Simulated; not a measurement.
# La3In, HSE06: a self-consistent calculation at fixed positions

Program: an electronic-structure code (development build), plane waves with its own PAW datasets. The cell matches entry 1538091 of the Crystallography Open Database, at 0.962 times its volume per atom.

## Input

Lengths are in Å, energies in eV and positions fractional. Keys for the starting density, mixing and convergence are left out.

```yaml
crystal:
  lattice:
    - [5.043626, 0.0, 0.0]
    - [0.0, 5.043626, 0.0]
    - [0.0, 0.0, 5.043626]
  atoms:
    - { symbol: La, position: [0.0, 0.5, 0.5] }
    - { symbol: La, position: [0.5, 0.0, 0.5] }
    - { symbol: La, position: [0.5, 0.5, 0.0] }
    - { symbol: In, position: [0.0, 0.0, 0.0] }
kpoints:
  mp_grid: { grid: [2, 2, 2], shift: [0, 0, 0] }
magnetization:
  spin_polarized: false
scf:
  occupations: { method: fermi_dirac }
hamiltonian:
  pseudopotentials: { kind: paw }
  xc: hse06
basis:
  ecutwfc: 420
```

## Result

The hybrid ran on the mesh above. Its free energy and density were then corrected to a 4×4×4 mesh, by adding the change that a PBE run showed between the two meshes.

- Free energy: -24366.6421 eV per cell, -6091.6605 eV per atom (its zero depends on the PAW datasets)
- Valence electrons: 46
- k-points at the start of the run: 4
- Spin: not polarised

Electrons near each atom are the smooth valence density's integral over a sphere (radii in Å: La 1.40, In 1.40). The spheres may overlap, only waves up to 11 Å⁻¹ are summed, and the values aren't ionic charges.

| Atom | Electrons |
|---|---|
| La 1 | 8.25 |
| La 2 | 8.25 |
| La 3 | 8.25 |
| In 4 | 11.49 |

Long-wave Fourier components of the smooth valence density, as its integral over the cell times exp(-iG·r), in electrons:

| h k l | d, Å | Re | Im |
|---|---|---|---|
| 0 0 1 | 5.044 | 3.21 | 0.00 |
| 0 1 0 | 5.044 | 3.21 | 0.00 |
| 1 0 0 | 5.044 | 3.21 | 0.00 |
| 0 1 1 | 3.566 | 3.64 | 0.00 |
| 0 1 -1 | 3.566 | 3.64 | 0.00 |
| 1 0 1 | 3.566 | 3.64 | 0.00 |
| 1 0 -1 | 3.566 | 3.64 | 0.00 |
| 1 1 0 | 3.566 | 3.64 | 0.00 |
| 1 -1 0 | 3.566 | 3.64 | 0.00 |
| 1 1 1 | 2.912 | 18.4 | 0.00 |
| 1 1 -1 | 2.912 | 18.4 | 0.00 |
| 1 -1 1 | 2.912 | 18.4 | 0.00 |
| 1 -1 -1 | 2.912 | 18.4 | 0.00 |
| 0 0 2 | 2.522 | 14.6 | 0.00 |

This state isn't known to be the ground state.
